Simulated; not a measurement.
# PbLi, r2SCAN: a self-consistent calculation at fixed positions

Program: an electronic-structure code (development build), plane waves with its own PAW datasets. The system is an isolated atom, molecule or cluster in a periodic box.

## Input

Lengths are in Å, energies in eV and positions fractional. Keys for the starting density, mixing and convergence are left out.

```yaml
crystal:
  lattice:
    - [12.422664, 0.0, 0.0]
    - [0.0, 12.703762, 0.0]
    - [0.0, 0.0, 11.916175]
  atoms:
    - { symbol: Pb, position: [0.249132, 0.663735, 0.605902] }
    - { symbol: Li, position: [0.331247, 0.465349, 0.781242] }
kpoints:
  mp_grid: { grid: [1, 1, 1], shift: [0.0, 0.0, 0.0] }
magnetization:
  spin_polarized: false
scf:
  occupations: { method: fermi_dirac }
  lower_state_search: "off"
hamiltonian:
  pseudopotentials: { kind: paw }
  xc: r2scan
basis:
  ecutwfc: 500
```

## Result

- Free energy: -12122.1600 eV per cell, -6061.0800 eV per atom (its zero depends on the PAW datasets)
- Energy extrapolated to zero smearing: -12122.0428 eV per cell
- Valence electrons: 17
- k-points at the start of the run: 1
- Spin: not polarised

Electrons near each atom are the smooth valence density's integral over a sphere (radii in Å: Pb 1.40, Li 1.40). The spheres may overlap, only waves up to 11 Å⁻¹ are summed, and the values aren't ionic charges.

| Atom | Electrons |
|---|---|
| Pb 1 | 11.86 |
| Li 2 | 2.20 |

Long-wave Fourier components of the smooth valence density, as its integral over the cell times exp(-iG·r), in electrons:

| h k l | d, Å | Re | Im |
|---|---|---|---|
| 0 1 0 | 12.704 | -9.64 | 11.1 |
| 1 0 0 | 12.423 | -1.19 | -15.9 |
| 0 0 1 | 11.916 | -10.2 | 10.9 |
| 1 1 0 | 8.882 | 11.9 | 9.16 |
| 1 -1 0 | 8.882 | -9.49 | 8.64 |
| 0 1 1 | 8.691 | -1.55 | -15.3 |
| 0 1 -1 | 8.691 | 11.2 | -2.05 |
| 1 0 1 | 8.600 | 9.92 | 8.59 |
| 1 0 -1 | 8.600 | -10.4 | 10.9 |
| 1 1 1 | 7.121 | -14.4 | 2.57 |
| 1 1 -1 | 7.121 | -1.88 | -11.9 |
| 1 -1 1 | 7.121 | 2.63 | -9.60 |
| 1 -1 -1 | 7.121 | 14.4 | 0.40 |
| 0 2 0 | 6.352 | -3.27 | -9.67 |

This state isn't known to be the ground state.
